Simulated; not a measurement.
# BrYGa4Bi2, a composed functional: a self-consistent calculation at fixed positions

Program: an electronic-structure code (development build), plane waves with its own PAW datasets. The cell is a known structure type with other elements put in, at an estimated volume. It was generated, and needn't be a real material.

## Input

Lengths are in Å, energies in eV and positions fractional. Keys for the starting density, mixing and convergence are left out.

```yaml
crystal:
  lattice:
    - [4.273322, 0.0, 0.0]
    - [0.0, 4.273322, 0.0]
    - [0.0, 0.0, 10.102185]
  atoms:
    - { symbol: Br, position: [0.0, 0.0, 0.5] }
    - { symbol: "Y", position: [0.0, 0.0, 0.0] }
    - { symbol: Ga, position: [0.5, 0.0, 0.85] }
    - { symbol: Ga, position: [0.0, 0.5, 0.85] }
    - { symbol: Ga, position: [0.5, 0.0, 0.15] }
    - { symbol: Ga, position: [0.0, 0.5, 0.15] }
    - { symbol: Bi, position: [0.5, 0.5, 0.728] }
    - { symbol: Bi, position: [0.5, 0.5, 0.272] }
kpoints:
  mp_grid: { grid: [3, 3, 1], shift: [0, 0, 0] }
magnetization:
  spin_polarized: false
scf:
  occupations: { method: fermi_dirac, width: 0.0857 }
hamiltonian:
  pseudopotentials: { kind: paw }
  xc:
    exchange: pbe
    correlation: pbe
    exx: { coeff: 0.11, omega: 0.168 }
basis:
  ecutwfc: 420
```

## Result

The hybrid ran on the mesh above. Its free energy and density were then corrected to a 4×4×2 mesh, by adding the change that a PBE run showed between the two meshes.

- Free energy: -46556.0968 eV per cell, -5819.5121 eV per atom (its zero depends on the PAW datasets)
- Valence electrons: 100
- k-points at the start of the run: 3
- Spin: not polarised

Electrons near each atom are the smooth valence density's integral over a sphere (radii in Å: Br 1.40, Y 1.40, Ga 1.40, Bi 1.40). The spheres may overlap, only waves up to 11 Å⁻¹ are summed, and the values aren't ionic charges.

| Atom | Electrons |
|---|---|
| Br 1 | 6.01 |
| Y 2 | 9.62 |
| Ga 3 | 12.51 |
| Ga 4 | 12.51 |
| Ga 5 | 12.51 |
| Ga 6 | 12.51 |
| Bi 7 | 13.15 |
| Bi 8 | 13.15 |

Long-wave Fourier components of the smooth valence density, as its integral over the cell times exp(-iG·r), in electrons:

| h k l | d, Å | Re | Im |
|---|---|---|---|
| 0 0 1 | 10.102 | 29.1 | 0.00 |
| 0 0 2 | 5.051 | -22.4 | 0.00 |
| 0 1 0 | 4.273 | -8.97 | 0.00 |
| 1 0 0 | 4.273 | -8.97 | 0.00 |
| 0 1 1 | 3.936 | 5.44 | 0.00 |
| 0 1 -1 | 3.936 | 5.44 | 0.00 |
| 1 0 1 | 3.936 | 5.44 | 0.00 |
| 1 0 -1 | 3.936 | 5.44 | 0.00 |
| 0 0 3 | 3.367 | -27.2 | 0.00 |
| 0 1 2 | 3.262 | 25.6 | 0.00 |
| 0 1 -2 | 3.262 | 25.6 | 0.00 |
| 1 0 2 | 3.262 | 25.6 | 0.00 |
| 1 0 -2 | 3.262 | 25.6 | 0.00 |
| 1 1 0 | 3.022 | -12.4 | 0.00 |

This state isn't known to be the ground state.
